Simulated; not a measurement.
# Ca4Te4, PBE: a self-consistent calculation at fixed positions

Program: an electronic-structure code (development build), plane waves with its own PAW datasets. The cell is strained, with displaced atoms. It was generated, and needn't be a real material.

## Input

Lengths are in Å, energies in eV and positions fractional. Keys for the starting density, mixing and convergence are left out.

```yaml
crystal:
  lattice:
    - [-3.2122, 3.111826, 6.589029]
    - [3.219963, -3.135568, 6.604782]
    - [3.290816, 3.198431, -0.003995]
  atoms:
    - { symbol: Ca, position: [0.006207, 0.998687, 0.987839] }
    - { symbol: Ca, position: [5.5e-05, 0.502136, 0.492107] }
    - { symbol: Ca, position: [0.512397, 0.00289, 0.509212] }
    - { symbol: Ca, position: [0.499055, 0.498004, 0.002759] }
    - { symbol: Te, position: [0.241945, 0.264937, 0.003397] }
    - { symbol: Te, position: [0.255004, 0.746254, 0.49346] }
    - { symbol: Te, position: [0.747653, 0.25174, 0.496594] }
    - { symbol: Te, position: [0.739383, 0.745464, 0.996465] }
kpoints:
  mp_grid: { grid: [3, 3, 4], shift: [0.5, 0.0, 0.5] }
magnetization:
  spin_polarized: false
scf:
  occupations: { method: fermi_dirac }
  lower_state_search: "off"
hamiltonian:
  pseudopotentials: { kind: paw }
  xc: pbe
basis:
  ecutwfc: 420
```

## Result

- Free energy: -35200.3637 eV per cell, -4400.0455 eV per atom (its zero depends on the PAW datasets)
- Energy extrapolated to zero smearing: -35200.3636 eV per cell
- Valence electrons: 104
- k-points at the start of the run: 18
- Spin: not polarised

Electrons near each atom are the smooth valence density's integral over a sphere (radii in Å: Ca 1.40, Te 1.40). The spheres may overlap, only waves up to 11 Å⁻¹ are summed, and the values aren't ionic charges.

| Atom | Electrons |
|---|---|
| Ca 1 | 8.33 |
| Ca 2 | 8.36 |
| Ca 3 | 8.34 |
| Ca 4 | 8.37 |
| Te 5 | 14.21 |
| Te 6 | 14.21 |
| Te 7 | 14.22 |
| Te 8 | 14.22 |

Long-wave Fourier components of the smooth valence density, as the integral over the cell of the density times exp(-iG·r), in electrons:

| h k l | d, Å | Re | Im |
|---|---|---|---|
| 0 1 0 | 7.426 | -2.30 | -0.02 |
| 1 0 0 | 7.402 | -0.90 | 0.26 |
| 1 1 0 | 6.597 | 0.11 | 0.03 |
| 0 0 1 | 4.587 | 0.01 | -0.28 |
| 1 -1 0 | 4.481 | -0.11 | 2.59 |
| 1 2 0 | 3.954 | 2.80 | 0.20 |
| 1 0 -1 | 3.943 | 1.02 | -0.75 |
| 0 1 1 | 3.943 | -1.32 | 1.45 |
| 2 1 0 | 3.943 | 0.97 | -1.56 |
| 0 1 -1 | 3.863 | -0.77 | -1.31 |
| 1 0 1 | 3.857 | -0.47 | -0.94 |
| 1 1 -1 | 3.769 | -18.8 | -0.97 |
| 1 1 1 | 3.763 | -18.8 | -1.73 |
| 0 2 0 | 3.713 | -18.3 | 1.03 |

This state isn't known to be the ground state.
